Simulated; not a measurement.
# NiFO, r2SCAN: a self-consistent calculation at fixed positions

Program: an electronic-structure code (development build), plane waves with its own PAW datasets. The system is an isolated atom, molecule or cluster in a periodic box.

## Input

Lengths are in Å, energies in eV and positions fractional. Keys for the starting density, mixing and convergence are left out.

```yaml
crystal:
  lattice:
    - [12.981702, 0.0, 0.0]
    - [0.0, 10.248587, 0.0]
    - [0.0, 0.0, 10.9293]
  atoms:
    - { symbol: Ni, position: [0.495833632, 0.497199255, 0.4986815], spin: 2 }
    - { symbol: F, position: [0.620877333, 0.519772108, 0.450317695] }
    - { symbol: O, position: [0.379122667, 0.480227892, 0.549682305] }
kpoints:
  mp_grid: { grid: [1, 1, 1], shift: [0.0, 0.0, 0.0] }
magnetization:
  spin_polarized: true
scf:
  occupations: { method: fermi_dirac, width: 0.0979 }
hamiltonian:
  pseudopotentials: { kind: paw }
  xc: r2scan
basis:
  ecutwfc: 500
```

## Result

- Free energy: -7218.9786 eV per cell, -2406.3262 eV per atom (its zero depends on the PAW datasets)
- Energy extrapolated to zero smearing: -7218.9764 eV per cell
- Valence electrons: 31
- k-points at the start of the run: 1
- Spin: collinear
- Total spin moment of the cell: about 3.0 μB

Electrons near each atom are the smooth valence density's integral over a sphere (radii in Å: Ni 1.38, F 0.96, O 0.95). The spheres may overlap, only waves up to 11 Å⁻¹ are summed, and the values aren't ionic charges. The spin moments are the program's own, from other spheres that don't overlap.

| Atom | Electrons | Spin moment, μB |
|---|---|---|
| Ni 1 | 18.45 | 1.39 |
| F 2 | 6.73 | 0.12 |
| O 3 | 5.53 | 0.80 |

Long-wave Fourier components of the smooth valence density, as its integral over the cell times exp(-iG·r), in electrons:

| h k l | d, Å | Re | Im |
|---|---|---|---|
| 1 0 0 | 12.982 | -26.8 | 0.27 |
| 0 0 1 | 10.929 | -29.6 | -0.46 |
| 0 1 0 | 10.249 | -30.1 | -0.17 |
| 1 0 1 | 8.361 | 28.5 | 0.12 |
| 1 0 -1 | 8.361 | 22.9 | -0.62 |
| 1 1 0 | 8.044 | 24.9 | -0.08 |
| 1 -1 0 | 8.044 | 27.1 | -0.48 |
| 0 1 1 | 7.476 | 29.2 | 0.62 |
| 0 1 -1 | 7.476 | 28.3 | -0.29 |
| 2 0 0 | 6.491 | 16.9 | -0.19 |
| 1 1 1 | 6.479 | -27.0 | -0.27 |
| 1 1 -1 | 6.479 | -20.9 | 0.40 |
| 1 -1 1 | 6.479 | -28.3 | 0.06 |
| 1 -1 -1 | 6.479 | -23.7 | 0.85 |

This state isn't known to be the ground state.
